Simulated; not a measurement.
# Yb2C2N6H6S, PBE: a self-consistent calculation at fixed positions

Program: an electronic-structure code (development build), plane waves with its own PAW datasets. The cell is a crystal's, with a point defect. It was generated, and needn't be a real material.

## Input

Lengths are in Å, energies in eV and positions fractional. Keys for the starting density, mixing and convergence are left out.

```yaml
crystal:
  lattice:
    - [2.663046, 4.716251, 0.080668]
    - [-2.866613, 4.833775, 0.131087]
    - [-0.063943, 0.15505, 7.236304]
  atoms:
    - { symbol: Yb, position: [0.00011, 0.994956, 0.004314], spin: 0.93 }
    - { symbol: Yb, position: [0.997293, 0.000376, 0.504849], spin: -0.93 }
    - { symbol: C, position: [0.331546, 0.331307, 0.257832] }
    - { symbol: C, position: [0.664909, 0.660718, 0.752159] }
    - { symbol: "N", position: [0.312475, 0.08348, 0.253923] }
    - { symbol: "N", position: [0.922346, 0.401704, 0.742625] }
    - { symbol: "N", position: [0.597414, 0.320241, 0.247779] }
    - { symbol: "N", position: [0.672058, 0.930241, 0.74944] }
    - { symbol: "N", position: [0.074931, 0.602109, 0.250027] }
    - { symbol: "N", position: [0.403074, 0.68071, 0.744767] }
    - { symbol: H, position: [0.53275, 0.911165, 0.250954] }
    - { symbol: H, position: [0.088582, 0.430863, 0.748792] }
    - { symbol: H, position: [0.559189, 0.532144, 0.244852] }
    - { symbol: H, position: [0.466686, 0.083831, 0.747732] }
    - { symbol: H, position: [0.913756, 0.561356, 0.246192] }
    - { symbol: H, position: [0.436733, 0.473614, 0.743549] }
    - { symbol: S, position: [0.68984, 0.676134, 0.434661] }
kpoints:
  mp_grid: { grid: [4, 4, 3], shift: [0.5, 0.0, 0.0] }
magnetization:
  spin_polarized: true
scf:
  occupations: { method: fermi_dirac }
  lower_state_search: "off"
hamiltonian:
  pseudopotentials: { kind: paw }
  xc: pbe
basis:
  ecutwfc: 420
```

## Result

- Free energy: -31394.8630 eV per cell, -1846.7566 eV per atom (its zero depends on the PAW datasets)
- Valence electrons: 98
- Spin: collinear
- Total spin moment of the cell: about -0.3 μB

Electrons near each atom are the smooth valence density's integral over a sphere (radii in Å: Yb 1.40, C 1.06, N 1.02, H 0.66, S 1.32). The spheres may overlap, only waves up to 11 Å⁻¹ are summed, and the values aren't ionic charges. The spin moments are the program's own, from other spheres that don't overlap.

| Atom | Electrons | Spin moment, μB |
|---|---|---|
| Yb 1 | 21.86 | 0.00 |
| Yb 2 | 21.88 | -0.01 |
| C 3 | 4.62 | 0.00 |
| C 4 | 4.64 | 0.00 |
| N 5 | 5.15 | -0.01 |
| N 6 | 5.26 | 0.00 |
| N 7 | 5.20 | -0.01 |
| N 8 | 5.14 | 0.00 |
| N 9 | 5.21 | -0.01 |
| N 10 | 5.27 | -0.01 |
| H 11 | 0.88 | 0.00 |
| H 12 | 1.01 | 0.00 |
| H 13 | 0.85 | 0.00 |
| H 14 | 0.98 | 0.00 |
| H 15 | 1.04 | 0.00 |
| H 16 | 0.85 | 0.00 |
| S 17 | 5.45 | -0.05 |

Long-wave Fourier components of the smooth valence density, as its integral over the cell times exp(-iG·r), in electrons:

| h k l | d, Å | Re | Im |
|---|---|---|---|
| 0 0 1 | 7.230 | -5.43 | -2.14 |
| 0 1 0 | 4.870 | 30.7 | 4.26 |
| 1 1 0 | 4.769 | 29.3 | -2.62 |
| 1 0 0 | 4.696 | 30.7 | 4.36 |
| 0 1 1 | 4.110 | -6.62 | -1.61 |
| 1 1 1 | 4.062 | 11.2 | 4.33 |
| 0 1 -1 | 3.973 | 9.81 | -3.24 |
| 1 0 1 | 3.951 | -6.95 | -3.09 |
| 1 0 -1 | 3.926 | 9.52 | -3.60 |
| 1 1 -1 | 3.904 | -6.12 | 1.93 |
| 0 0 2 | 3.615 | 6.18 | 0.16 |
| 0 1 2 | 2.955 | 35.7 | 0.04 |
| 1 1 2 | 2.942 | 38.1 | -3.87 |
| 1 0 2 | 2.874 | 35.4 | -0.76 |

This state isn't known to be the ground state.
